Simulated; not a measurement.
# Pt2Sb2, r2SCAN: a self-consistent calculation at fixed positions

Program: an electronic-structure code (development build), plane waves with its own PAW datasets. The cell matches entry 1010041 of the Crystallography Open Database, at 1.042 times its volume per atom.

## Input

Lengths are in Å, energies in eV and positions fractional. Keys for the starting density, mixing and convergence are left out.

```yaml
crystal:
  lattice:
    - [2.093525, 3.626086, 0.0]
    - [-2.093525, 3.626086, 0.0]
    - [0.0, 0.0, 5.547587]
  atoms:
    - { symbol: Pt, position: [0.0, 0.0, 0.0] }
    - { symbol: Pt, position: [0.0, 0.0, 0.5] }
    - { symbol: Sb, position: [0.3333, 0.3334, 0.25] }
    - { symbol: Sb, position: [0.6666, 0.6667, 0.75] }
kpoints:
  mp_grid: { grid: [5, 5, 3], shift: [0.0, 0.0, 0.0] }
magnetization:
  spin_polarized: false
scf:
  occupations: { method: fermi_dirac }
  lower_state_search: "off"
hamiltonian:
  pseudopotentials: { kind: paw }
  xc: r2scan
basis:
  ecutwfc: 500
```

## Result

- Free energy: -38073.5803 eV per cell, -9518.3951 eV per atom (its zero depends on the PAW datasets)
- Energy extrapolated to zero smearing: -38073.5548 eV per cell
- Valence electrons: 66
- k-points at the start of the run: 18
- Spin: not polarised

Electrons near each atom are the smooth valence density's integral over a sphere (radii in Å: Pt 1.40, Sb 1.40). The spheres may overlap, only waves up to 11 Å⁻¹ are summed, and the values aren't ionic charges.

| Atom | Electrons |
|---|---|
| Pt 1 | 17.12 |
| Pt 2 | 17.12 |
| Sb 3 | 13.11 |
| Sb 4 | 13.11 |

Long-wave Fourier components of the smooth valence density, as its integral over the cell times exp(-iG·r), in electrons:

| h k l | d, Å | Re | Im |
|---|---|---|---|
| 0 1 0 | 3.626 | 15.1 | 0.00 |
| 1 0 0 | 3.626 | 15.1 | 0.00 |
| 1 1 0 | 3.626 | 15.1 | 0.00 |
| 0 1 1 | 3.035 | -15.4 | 0.00 |
| 0 1 -1 | 3.035 | 15.4 | 0.00 |
| 1 0 1 | 3.035 | -15.4 | 0.00 |
| 1 0 -1 | 3.035 | 15.4 | 0.00 |
| 1 1 1 | 3.035 | 15.4 | 0.00 |
| 1 1 -1 | 3.035 | -15.4 | 0.00 |
| 0 0 2 | 2.774 | 3.73 | 0.00 |
| 0 1 2 | 2.203 | 21.5 | 0.00 |
| 0 1 -2 | 2.203 | 21.5 | 0.00 |
| 1 0 2 | 2.203 | 21.5 | 0.00 |
| 1 0 -2 | 2.203 | 21.5 | 0.00 |

This state isn't known to be the ground state.
